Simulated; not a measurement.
# Er2B6Mo2, PBE: a self-consistent calculation at fixed positions

Program: an electronic-structure code (development build), plane waves with its own PAW datasets. The cell is strained, with displaced atoms. It was generated, and needn't be a real material.

## Input

Lengths are in Å, energies in eV and positions fractional. Keys for the starting density, mixing and convergence are left out.

```yaml
crystal:
  lattice:
    - [6.887996, -0.075534, -0.017626]
    - [-0.035056, 3.180685, -0.009921]
    - [-1.114401, -0.004571, 5.471266]
  atoms:
    - { symbol: Er, position: [0.269587, 0.201917, 0.839018] }
    - { symbol: Er, position: [0.70668, 0.768184, 0.188679] }
    - { symbol: B, position: [0.968822, 0.258269, 0.389971] }
    - { symbol: B, position: [0.963384, 0.736221, 0.54686] }
    - { symbol: Mo, position: [0.792336, 0.266051, 0.721904] }
    - { symbol: Mo, position: [0.220616, 0.73952, 0.298101] }
    - { symbol: B, position: [0.983908, 0.296627, 0.037034] }
    - { symbol: B, position: [0.991478, 0.819529, 0.924816] }
    - { symbol: B, position: [0.488182, 0.257162, 0.409896] }
    - { symbol: B, position: [0.528783, 0.792258, 0.600375] }
kpoints:
  mp_grid: { grid: [3, 6, 4], shift: [0.5, 0.0, 0.5] }
magnetization:
  spin_polarized: false
scf:
  occupations: { method: fermi_dirac }
  lower_state_search: "off"
hamiltonian:
  pseudopotentials: { kind: paw }
  xc: pbe
basis:
  ecutwfc: 420
```

## Result

- Free energy: -35022.4604 eV per cell, -3502.2460 eV per atom (its zero depends on the PAW datasets)
- Energy extrapolated to zero smearing: -35021.9482 eV per cell
- Valence electrons: 90
- k-points at the start of the run: 36
- Spin: not polarised

Electrons near each atom are the smooth valence density's integral over a sphere (radii in Å: Er 1.40, B 1.15, Mo 1.40). The spheres may overlap, only waves up to 11 Å⁻¹ are summed, and the values aren't ionic charges.

| Atom | Electrons |
|---|---|
| Er 1 | 20.21 |
| Er 2 | 20.30 |
| B 3 | 3.10 |
| B 4 | 3.15 |
| Mo 5 | 13.16 |
| Mo 6 | 12.68 |
| B 7 | 3.54 |
| B 8 | 3.43 |
| B 9 | 2.87 |
| B 10 | 2.85 |

Long-wave Fourier components of the smooth valence density, as its integral over the cell times exp(-iG·r), in electrons:

| h k l | d, Å | Re | Im |
|---|---|---|---|
| 1 0 0 | 6.745 | 2.77 | 0.97 |
| 0 0 1 | 5.468 | 8.15 | -1.35 |
| 1 0 -1 | 4.742 | -11.0 | -5.54 |
| 1 0 1 | 3.881 | 10.6 | 0.80 |
| 2 0 0 | 3.372 | -34.7 | -1.45 |
| 0 1 0 | 3.180 | 5.19 | 0.43 |
| 2 0 -1 | 3.171 | 5.49 | -1.09 |
| 1 -1 0 | 2.902 | 11.5 | -0.10 |
| 1 1 0 | 2.851 | -14.4 | -5.55 |
| 0 1 -1 | 2.756 | -30.9 | -5.36 |
| 0 1 1 | 2.742 | 36.9 | -0.67 |
| 0 0 2 | 2.734 | -24.0 | 5.26 |
| 1 0 -2 | 2.734 | -24.7 | -5.98 |
| 1 -1 -1 | 2.654 | 6.42 | 0.32 |

This state isn't known to be the ground state.
